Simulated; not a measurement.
# NdV, a composed functional: a self-consistent calculation at fixed positions

Program: an electronic-structure code (development build), plane waves with its own PAW datasets. The cell is a known structure type with other elements put in, at an estimated volume. It was generated, and needn't be a real material.

## Input

Lengths are in Å, energies in eV and positions fractional. Keys for the starting density, mixing and convergence are left out.

```yaml
crystal:
  lattice:
    - [3.60607423, 0.0, 0.0]
    - [0.0, 3.60607423, 0.0]
    - [0.0, 0.0, 3.60607423]
  atoms:
    - { symbol: Nd, position: [0.5, 0.5, 0.5], spin: 3.0 }
    - { symbol: V, position: [0.0, 0.0, 0.0], spin: -2.0 }
kpoints:
  mp_grid: { grid: [3, 3, 3], shift: [0, 0, 0] }
magnetization:
  spin_polarized: true
scf:
  occupations: { method: fermi_dirac, width: 0.0469 }
hamiltonian:
  pseudopotentials: { kind: paw }
  xc:
    exchange: pbe
    correlation: pbe
    exx: { coeff: 0.227, omega: 0.153 }
basis:
  ecutwfc: 420
```

## Result

The hybrid ran on the mesh above. Its free energy and density were then corrected to a 5×5×5 mesh, by adding the change that a PBE run showed between the two meshes.

- Free energy: -10244.4685 eV per cell, -5122.2343 eV per atom (its zero depends on the PAW datasets)
- Valence electrons: 27
- Spin: collinear
- Total spin moment of the cell: about 0.8 μB

Electrons near each atom are the smooth valence density's integral over a sphere (radii in Å: Nd 1.40, V 1.40). The spheres may overlap, only waves up to 11 Å⁻¹ are summed, and the values aren't ionic charges. The spin moments are the program's own, from other spheres that don't overlap.

| Atom | Electrons | Spin moment, μB |
|---|---|---|
| Nd 1 | 11.62 | 2.99 |
| V 2 | 11.91 | -2.69 |

Long-wave Fourier components of the smooth valence density, as its integral over the cell times exp(-iG·r), in electrons:

| h k l | d, Å | Re | Im |
|---|---|---|---|
| 0 0 1 | 3.606 | 1.40 | 0.00 |
| 0 1 0 | 3.606 | 1.40 | 0.00 |
| 1 0 0 | 3.606 | 1.38 | 0.00 |
| 0 1 1 | 2.550 | 12.4 | 0.00 |
| 0 1 -1 | 2.550 | 12.4 | 0.00 |
| 1 0 1 | 2.550 | 12.4 | 0.00 |
| 1 0 -1 | 2.550 | 12.4 | 0.00 |
| 1 1 0 | 2.550 | 12.4 | 0.00 |
| 1 -1 0 | 2.550 | 12.4 | 0.00 |
| 1 1 1 | 2.082 | 2.48 | 0.00 |
| 1 1 -1 | 2.082 | 2.51 | 0.00 |
| 1 -1 1 | 2.082 | 2.50 | 0.00 |
| 1 -1 -1 | 2.082 | 2.48 | 0.00 |
| 0 0 2 | 1.803 | 7.36 | 0.00 |

This state isn't known to be the ground state. An open f shell has many self-consistent states, and a run often ends in a higher one.
